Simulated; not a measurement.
# SnYNi, r2SCAN +U with spin-orbit coupling: a self-consistent calculation at fixed positions

Program: an electronic-structure code (development build), plane waves with its own PAW datasets. The cell is a known structure type with other elements put in, then strained and with its atoms displaced. It was generated, and needn't be a real material.

## Input

Lengths are in Å, energies in eV and positions fractional. Keys for the starting density, mixing and convergence are left out.

```yaml
crystal:
  lattice:
    - [-0.083829, 3.160596, 3.132237]
    - [3.190478, -0.083285, 3.131693]
    - [3.225306, 3.194879, -0.118113]
  atoms:
    - { symbol: Sn, position: [0.49221, 0.546949, 0.525729] }
    - { symbol: "Y", position: [0.293643, 0.252587, 0.242678] }
    - { symbol: Ni, position: [0.982016, 0.983335, 0.031268], spin: 2, spin_axis: [0.71021, 0.70351, -0.02601] }
kpoints:
  mp_grid: { grid: [5, 5, 5], shift: [0.0, 0.5, 0.0] }
magnetization:
  noncollinear: true
  spin_orbit: true
scf:
  occupations: { method: fermi_dirac, width: 0.0271 }
hamiltonian:
  pseudopotentials: { kind: paw_fr }
  xc: r2scan
  hubbard:
    projectors: all-electron-ortho-atomic
    sites: [{ species: Ni, l: d, u_eff: 6.49 }]
basis:
  ecutwfc: 500
```

## Result

- Free energy: -15724.2405 eV per cell, -5241.4135 eV per atom (its zero depends on the PAW datasets)
- Energy extrapolated to zero smearing: -15724.2393 eV per cell
- Valence electrons: 43
- k-points at the start of the run: 125
- Spin: spinor wavefunctions
- Total spin moment of the cell: about (0.7, 0.7, 0.0) μB

Electrons near each atom are the smooth valence density's integral over a sphere (radii in Å: Sn 1.40, Y 1.40, Ni 1.38). The spheres may overlap, only waves up to 11 Å⁻¹ are summed, and the values aren't ionic charges. The spin moments are the program's own, under a smooth weight round each atom that overlaps its neighbours', so an atom can show some of a neighbour's spin and they needn't add up to the total.

| Atom | Electrons | Spin moment (x, y, z), μB |
|---|---|---|
| Sn 1 | 12.55 | -0.01, -0.01, 0.00 |
| Y 2 | 9.19 | 0.00, 0.00, 0.00 |
| Ni 3 | 17.36 | 0.68, 0.67, -0.02 |

Eigenvalues of the Hubbard occupation matrices (spin and orbital together):

- Ni 3 3d: 0.03 0.95 0.96 0.97 0.97 0.97 0.97 0.98 0.98 0.99

Long-wave Fourier components of the smooth valence density, as its integral over the cell times exp(-iG·r), in electrons:

| h k l | d, Å | Re | Im |
|---|---|---|---|
| 0 0 1 | 3.790 | 5.36 | -7.93 |
| 0 1 0 | 3.735 | 5.47 | -2.09 |
| 1 0 0 | 3.735 | 3.34 | -5.04 |
| 1 1 1 | 3.608 | 7.57 | 10.2 |
| 0 1 1 | 3.248 | 16.1 | -5.32 |
| 1 0 1 | 3.217 | 17.1 | -0.85 |
| 1 1 0 | 3.188 | 16.7 | 2.59 |
| 1 0 -1 | 2.319 | 20.9 | 3.75 |
| 0 1 -1 | 2.308 | 21.0 | 2.45 |
| 1 -1 0 | 2.304 | 21.0 | 1.28 |
| 1 1 2 | 2.268 | 20.1 | -6.01 |
| 1 2 1 | 2.234 | 19.4 | -3.30 |
| 2 1 1 | 2.224 | 20.0 | -2.28 |
| 1 -1 -1 | 1.976 | 6.49 | 2.29 |

This state isn't known to be the ground state.
